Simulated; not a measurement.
# CeMn4Al8, PBE: a self-consistent calculation at fixed positions

Program: an electronic-structure code (development build), plane waves with its own PAW datasets. The cell is a known structure type with other elements put in, then strained and with its atoms displaced. It was generated, and needn't be a real material.

## Input

Lengths are in Å, energies in eV and positions fractional. Keys for the starting density, mixing and convergence are left out.

```yaml
crystal:
  lattice:
    - [-0.097473, -0.068093, 5.074279]
    - [4.524922, -4.436774, 2.511684]
    - [4.657601, 4.471981, -2.680593]
  atoms:
    - { symbol: Ce, position: [0.018553, 0.003858, 0.990615] }
    - { symbol: Mn, position: [0.53817, 0.962334, 0.492366] }
    - { symbol: Mn, position: [0.427261, 0.506787, 0.990095] }
    - { symbol: Mn, position: [0.026533, 0.956552, 0.499091] }
    - { symbol: Mn, position: [0.974343, 0.47579, 0.033594] }
    - { symbol: Al, position: [0.492986, 0.791868, 0.780088] }
    - { symbol: Al, position: [0.287821, 0.217174, 0.778715] }
    - { symbol: Al, position: [0.483423, 0.211291, 0.208802] }
    - { symbol: Al, position: [0.644348, 0.771538, 0.171292] }
    - { symbol: Al, position: [0.970933, 0.301369, 0.31026] }
    - { symbol: Al, position: [0.340687, 0.698875, 0.354897] }
    - { symbol: Al, position: [0.014944, 0.70961, 0.704342] }
    - { symbol: Al, position: [0.748665, 0.318658, 0.683893] }
kpoints:
  mp_grid: { grid: [4, 3, 3], shift: [0.5, 0.0, 0.5] }
magnetization:
  spin_polarized: false
scf:
  occupations: { method: fermi_dirac }
  lower_state_search: "off"
hamiltonian:
  pseudopotentials: { kind: paw }
  xc: pbe
basis:
  ecutwfc: 420
```

## Result

- Free energy: -26470.6510 eV per cell, -2036.2039 eV per atom (its zero depends on the PAW datasets)
- Energy extrapolated to zero smearing: -26470.4329 eV per cell
- Valence electrons: 96
- k-points at the start of the run: 18
- Spin: not polarised

Electrons near each atom are the smooth valence density's integral over a sphere (radii in Å: Ce 1.40, Mn 1.40, Al 1.40). The spheres may overlap, only waves up to 11 Å⁻¹ are summed, and the values aren't ionic charges.

| Atom | Electrons |
|---|---|
| Ce 1 | 9.60 |
| Mn 2 | 14.86 |
| Mn 3 | 14.84 |
| Mn 4 | 14.90 |
| Mn 5 | 14.78 |
| Al 6 | 2.51 |
| Al 7 | 2.30 |
| Al 8 | 2.36 |
| Al 9 | 2.46 |
| Al 10 | 2.23 |
| Al 11 | 2.36 |
| Al 12 | 2.57 |
| Al 13 | 2.17 |

Long-wave Fourier components of the smooth valence density, as its integral over the cell times exp(-iG·r), in electrons:

| h k l | d, Å | Re | Im |
|---|---|---|---|
| 0 0 1 | 6.389 | 8.05 | -1.61 |
| 0 1 0 | 6.344 | 7.88 | 5.41 |
| 0 1 1 | 4.589 | -41.5 | -6.18 |
| 1 0 -1 | 4.510 | 5.25 | -3.85 |
| 1 1 -1 | 4.449 | 6.53 | -5.03 |
| 0 1 -1 | 4.419 | -39.8 | -9.47 |
| 1 1 0 | 4.369 | 5.68 | -0.21 |
| 1 0 0 | 4.348 | 6.69 | -3.69 |
| 1 0 -2 | 3.254 | 3.22 | 2.89 |
| 1 -1 -1 | 3.202 | 3.55 | 0.67 |
| 1 1 -2 | 3.200 | 7.12 | -3.51 |
| 0 0 2 | 3.194 | 43.4 | -1.51 |
| 0 2 0 | 3.172 | 40.3 | 12.8 |
| 1 2 -1 | 3.138 | 3.49 | 0.85 |

This state isn't known to be the ground state.
